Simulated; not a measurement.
# O8Be6Sr2, PBE: a self-consistent calculation at fixed positions

Program: an electronic-structure code (development build), plane waves with its own PAW datasets. The cell is disordered. It was generated, and needn't be a real material.

## Input

Lengths are in Å, energies in eV and positions fractional. Keys for the starting density, mixing and convergence are left out.

```yaml
crystal:
  lattice:
    - [5.219243, 0.378022, -0.365865]
    - [0.22147, 6.13761, 0.086653]
    - [0.035018, 0.403668, 5.167698]
  atoms:
    - { symbol: O, position: [0.572419, 0.173405, 0.370024] }
    - { symbol: O, position: [0.061123, 0.807505, 0.657997] }
    - { symbol: Be, position: [0.927914, 0.963284, 0.307545] }
    - { symbol: Be, position: [0.750749, 0.189123, 0.70144] }
    - { symbol: O, position: [0.05201, 0.205839, 0.455571] }
    - { symbol: O, position: [0.517415, 0.91769, 0.30339] }
    - { symbol: O, position: [0.683421, 0.187612, 0.066126] }
    - { symbol: O, position: [0.989009, 0.127348, 0.992247] }
    - { symbol: O, position: [0.776071, 0.369674, 0.328556] }
    - { symbol: O, position: [0.66998, 0.593304, 0.481589] }
    - { symbol: Sr, position: [0.715818, 0.732814, 0.938731] }
    - { symbol: Sr, position: [0.254648, 0.437545, 0.091689] }
    - { symbol: Be, position: [0.34364, 0.949629, 0.601504] }
    - { symbol: Be, position: [0.357038, 0.28203, 0.624457] }
    - { symbol: Be, position: [0.331562, 0.02769, 0.983892] }
    - { symbol: Be, position: [0.047595, 0.526898, 0.543296] }
kpoints:
  mp_grid: { grid: [4, 3, 4], shift: [0.5, 0.5, 0.0] }
magnetization:
  spin_polarized: false
scf:
  occupations: { method: fermi_dirac }
  lower_state_search: "off"
hamiltonian:
  pseudopotentials: { kind: paw }
  xc: pbe
basis:
  ecutwfc: 420
```

## Result

- Free energy: -12166.0307 eV per cell, -760.3769 eV per atom (its zero depends on the PAW datasets)
- Energy extrapolated to zero smearing: -12165.9533 eV per cell
- Valence electrons: 80
- k-points at the start of the run: 24
- Spin: not polarised

Electrons near each atom are the smooth valence density's integral over a sphere (radii in Å: O 0.95, Be 1.31, Sr 1.40). The spheres may overlap, only waves up to 11 Å⁻¹ are summed, and the values aren't ionic charges.

| Atom | Electrons |
|---|---|
| O 1 | 5.66 |
| O 2 | 5.62 |
| Be 3 | 2.00 |
| Be 4 | 2.09 |
| O 5 | 5.67 |
| O 6 | 5.61 |
| O 7 | 5.64 |
| O 8 | 5.67 |
| O 9 | 5.57 |
| O 10 | 5.48 |
| Sr 11 | 8.24 |
| Sr 12 | 8.25 |
| Be 13 | 2.41 |
| Be 14 | 2.39 |
| Be 15 | 2.24 |
| Be 16 | 2.09 |

Long-wave Fourier components of the smooth valence density, as the integral over the cell of the density times exp(-iG·r), in electrons:

| h k l | d, Å | Re | Im |
|---|---|---|---|
| 0 1 0 | 6.077 | 3.34 | -9.52 |
| 1 0 0 | 5.204 | -0.19 | 12.3 |
| 0 0 1 | 5.150 | -1.08 | -12.0 |
| 1 1 0 | 4.193 | -0.94 | -2.71 |
| 0 1 1 | 4.136 | -11.7 | 0.25 |
| 1 0 -1 | 3.791 | -4.51 | -9.87 |
| 0 1 -1 | 3.750 | 13.9 | -1.78 |
| 1 -1 0 | 3.749 | 0.82 | 2.51 |
| 1 0 1 | 3.542 | 5.98 | 8.71 |
| 1 1 1 | 3.274 | -2.03 | 9.83 |
| 1 1 -1 | 3.230 | 1.25 | 5.97 |
| 1 -1 -1 | 3.203 | -1.34 | 0.65 |
| 0 2 0 | 3.038 | -9.51 | -4.01 |
| 1 -1 1 | 2.884 | 8.70 | 19.0 |

This state isn't known to be the ground state.
